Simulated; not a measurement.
# O4CaGeLi2, r2SCAN: a self-consistent calculation at fixed positions

Program: an electronic-structure code (development build), plane waves with its own PAW datasets. The cell is strained, with displaced atoms. It was generated, and needn't be a real material.

## Input

Lengths are in Å, energies in eV and positions fractional. Keys for the starting density, mixing and convergence are left out.

```yaml
crystal:
  lattice:
    - [-2.565441, 2.636733, 3.327891]
    - [2.553068, -2.60389, 3.292644]
    - [2.517189, 2.555639, -3.302289]
  atoms:
    - { symbol: O, position: [0.346284, 0.341353, 0.386229] }
    - { symbol: O, position: [0.716634, 0.145881, 0.107801] }
    - { symbol: O, position: [0.945635, 0.905627, 0.590972] }
    - { symbol: O, position: [0.051832, 0.670905, 0.98379] }
    - { symbol: Ca, position: [0.475101, 0.46085, 0.969252] }
    - { symbol: Ge, position: [0.023928, 0.007702, 0.018064] }
    - { symbol: Li, position: [0.767072, 0.273959, 0.50548] }
    - { symbol: Li, position: [0.259435, 0.708906, 0.508278] }
kpoints:
  mp_grid: { grid: [5, 5, 5], shift: [0.0, 0.5, 0.5] }
magnetization:
  spin_polarized: false
scf:
  occupations: { method: fermi_dirac }
  lower_state_search: "off"
hamiltonian:
  pseudopotentials: { kind: paw }
  xc: r2scan
basis:
  ecutwfc: 500
```

## Result

- Free energy: -8816.5707 eV per cell, -1102.0713 eV per atom (its zero depends on the PAW datasets)
- Energy extrapolated to zero smearing: -8816.5707 eV per cell
- Valence electrons: 54
- k-points at the start of the run: 63
- Spin: not polarised

Electrons near each atom are the smooth valence density's integral over a sphere (radii in Å: O 0.95, Ca 1.40, Ge 1.40, Li 1.40). The spheres may overlap, only waves up to 11 Å⁻¹ are summed, and the values aren't ionic charges.

| Atom | Electrons |
|---|---|
| O 1 | 5.94 |
| O 2 | 5.78 |
| O 3 | 5.79 |
| O 4 | 5.92 |
| Ca 5 | 8.53 |
| Ge 6 | 15.89 |
| Li 7 | 4.60 |
| Li 8 | 3.57 |

Long-wave Fourier components of the smooth valence density, as the integral over the cell of the density times exp(-iG·r), in electrons:

| h k l | d, Å | Re | Im |
|---|---|---|---|
| 1 0 0 | 4.105 | 10.0 | -1.76 |
| 0 1 -1 | 4.066 | 11.0 | 0.67 |
| 1 0 -1 | 4.032 | 6.36 | -1.91 |
| 0 1 0 | 4.018 | 5.46 | -3.32 |
| 1 -1 0 | 3.662 | 14.5 | -3.81 |
| 0 0 1 | 3.594 | 13.4 | -3.05 |
| 1 1 -1 | 3.310 | 9.95 | 0.62 |
| 1 -1 1 | 2.596 | 6.29 | -0.95 |
| 1 -1 -1 | 2.535 | 2.62 | -3.49 |
| 2 0 -1 | 2.467 | 14.9 | -15.1 |
| 0 2 -1 | 2.444 | 14.6 | -12.3 |
| 1 1 0 | 2.440 | 18.5 | 13.6 |
| 1 1 -2 | 2.429 | 15.6 | 12.9 |
| 2 -1 0 | 2.204 | 1.38 | -9.76 |

This state isn't known to be the ground state.
